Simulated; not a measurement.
# S3Sb4I4, r2SCAN: a self-consistent calculation at fixed positions

Program: an electronic-structure code (development build), plane waves with its own PAW datasets. The cell is a crystal's, with a point defect. It was generated, and needn't be a real material.

## Input

Lengths are in Å, energies in eV and positions fractional. Keys for the starting density, mixing and convergence are left out.

```yaml
crystal:
  lattice:
    - [8.453146, -0.096137, -0.04594]
    - [-0.114303, 9.89669, 0.05466]
    - [-0.022107, 0.022123, 4.038354]
  atoms:
    - { symbol: S, position: [0.147816, 0.946727, 0.693453] }
    - { symbol: S, position: [0.328767, 0.454639, 0.27065] }
    - { symbol: S, position: [0.663761, 0.547504, 0.721867] }
    - { symbol: Sb, position: [0.116906, 0.121166, 0.269387] }
    - { symbol: Sb, position: [0.88385, 0.877873, 0.755662] }
    - { symbol: Sb, position: [0.617632, 0.367782, 0.259795] }
    - { symbol: Sb, position: [0.392152, 0.610447, 0.74888] }
    - { symbol: I, position: [0.50246, 0.815648, 0.246944] }
    - { symbol: I, position: [0.501016, 0.160729, 0.753207] }
    - { symbol: I, position: [0.00586, 0.666589, 0.20178] }
    - { symbol: I, position: [0.997857, 0.335424, 0.775239] }
kpoints:
  mp_grid: { grid: [2, 2, 5], shift: [0.5, 0.5, 0.0] }
magnetization:
  spin_polarized: false
scf:
  occupations: { method: methfessel_paxton, width: 0.0284 }
  lower_state_search: "off"
hamiltonian:
  pseudopotentials: { kind: paw }
  xc: r2scan
basis:
  ecutwfc: 500
```

## Result

- Free energy: -58827.5175 eV per cell, -5347.9561 eV per atom (its zero depends on the PAW datasets)
- Energy extrapolated to zero smearing: -58827.5175 eV per cell
- Valence electrons: 146
- k-points at the start of the run: 10
- Spin: not polarised

Electrons near each atom are the smooth valence density's integral over a sphere (radii in Å: S 1.32, Sb 1.40, I 1.40). The spheres may overlap, only waves up to 11 Å⁻¹ are summed, and the values aren't ionic charges.

| Atom | Electrons |
|---|---|
| S 1 | 5.43 |
| S 2 | 5.33 |
| S 3 | 5.36 |
| Sb 4 | 12.90 |
| Sb 5 | 12.92 |
| Sb 6 | 12.87 |
| Sb 7 | 13.05 |
| I 8 | 15.12 |
| I 9 | 15.09 |
| I 10 | 15.06 |
| I 11 | 15.09 |

Long-wave Fourier components of the smooth valence density, as its integral over the cell times exp(-iG·r), in electrons:

| h k l | d, Å | Re | Im |
|---|---|---|---|
| 0 1 0 | 9.894 | -6.61 | 1.78 |
| 1 0 0 | 8.451 | -2.52 | -3.91 |
| 1 -1 0 | 6.500 | 7.67 | -3.61 |
| 1 1 0 | 6.355 | 5.58 | -2.51 |
| 0 2 0 | 4.947 | -15.8 | 0.68 |
| 1 -2 0 | 4.313 | 24.1 | -8.96 |
| 1 2 0 | 4.228 | -23.4 | -0.31 |
| 2 0 0 | 4.226 | 51.5 | -5.30 |
| 0 0 1 | 4.038 | 2.08 | 3.96 |
| 2 -1 0 | 3.918 | 25.5 | -5.43 |
| 2 1 0 | 3.854 | -23.4 | -2.65 |
| 0 1 1 | 3.753 | 6.85 | 5.82 |
| 0 1 -1 | 3.725 | -12.4 | -0.81 |
| 1 0 -1 | 3.659 | 8.70 | -0.42 |

This state isn't known to be the ground state.
